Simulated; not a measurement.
# NaNbO2, r2SCAN: a self-consistent calculation at fixed positions

Program: an electronic-structure code (development build), plane waves with its own PAW datasets. The cell is a crystal's, with a point defect. It was generated, and needn't be a real material.

## Input

Lengths are in Å, energies in eV and positions fractional. Keys for the starting density, mixing and convergence are left out.

```yaml
crystal:
  lattice:
    - [3.880675, 0.05078, -0.019075]
    - [0.05078, 3.963534, -0.045693]
    - [-0.019075, -0.045693, 3.918478]
  atoms:
    - { symbol: Na, position: [0.936901, 0.057214, 0.968181] }
    - { symbol: Nb, position: [0.505455, 0.485155, 0.517514] }
    - { symbol: O, position: [0.51342, 0.451838, 0.007961] }
    - { symbol: O, position: [0.443315, 0.977697, 0.497832] }
kpoints:
  mp_grid: { grid: [5, 5, 5], shift: [0.0, 0.5, 0.5] }
magnetization:
  spin_polarized: false
scf:
  occupations: { method: fermi_dirac, width: 0.1114 }
  lower_state_search: "off"
hamiltonian:
  pseudopotentials: { kind: paw }
  xc: r2scan
basis:
  ecutwfc: 500
```

## Result

- Free energy: -7192.1197 eV per cell, -1798.0299 eV per atom (its zero depends on the PAW datasets)
- Energy extrapolated to zero smearing: -7192.0770 eV per cell
- Valence electrons: 34
- k-points at the start of the run: 63
- Spin: not polarised

Electrons near each atom are the smooth valence density's integral over a sphere (radii in Å: Na 1.40, Nb 1.40, O 0.95). The spheres may overlap, only waves up to 11 Å⁻¹ are summed, and the values aren't ionic charges.

| Atom | Electrons |
|---|---|
| Na 1 | 8.33 |
| Nb 2 | 11.73 |
| O 3 | 5.80 |
| O 4 | 5.75 |

Long-wave Fourier components of the smooth valence density, as its integral over the cell times exp(-iG·r), in electrons:

| h k l | d, Å | Re | Im |
|---|---|---|---|
| 0 1 0 | 3.962 | -1.53 | -4.22 |
| 0 0 1 | 3.918 | -1.30 | 2.07 |
| 1 0 0 | 3.880 | -11.5 | 1.73 |
| 0 1 -1 | 2.818 | 3.30 | -4.22 |
| 1 1 0 | 2.808 | 13.0 | -0.55 |
| 1 0 -1 | 2.770 | 12.0 | 3.32 |
| 0 1 1 | 2.754 | 4.15 | -2.87 |
| 1 0 1 | 2.744 | 10.9 | 4.85 |
| 1 -1 0 | 2.737 | 10.3 | 1.14 |
| 1 1 -1 | 2.308 | 7.81 | 0.87 |
| 1 1 1 | 2.258 | 7.62 | 3.91 |
| 1 -1 1 | 2.253 | 5.53 | 5.10 |
| 1 -1 -1 | 2.234 | 7.08 | 2.64 |
| 0 2 0 | 1.981 | 13.1 | -0.21 |

This state isn't known to be the ground state.
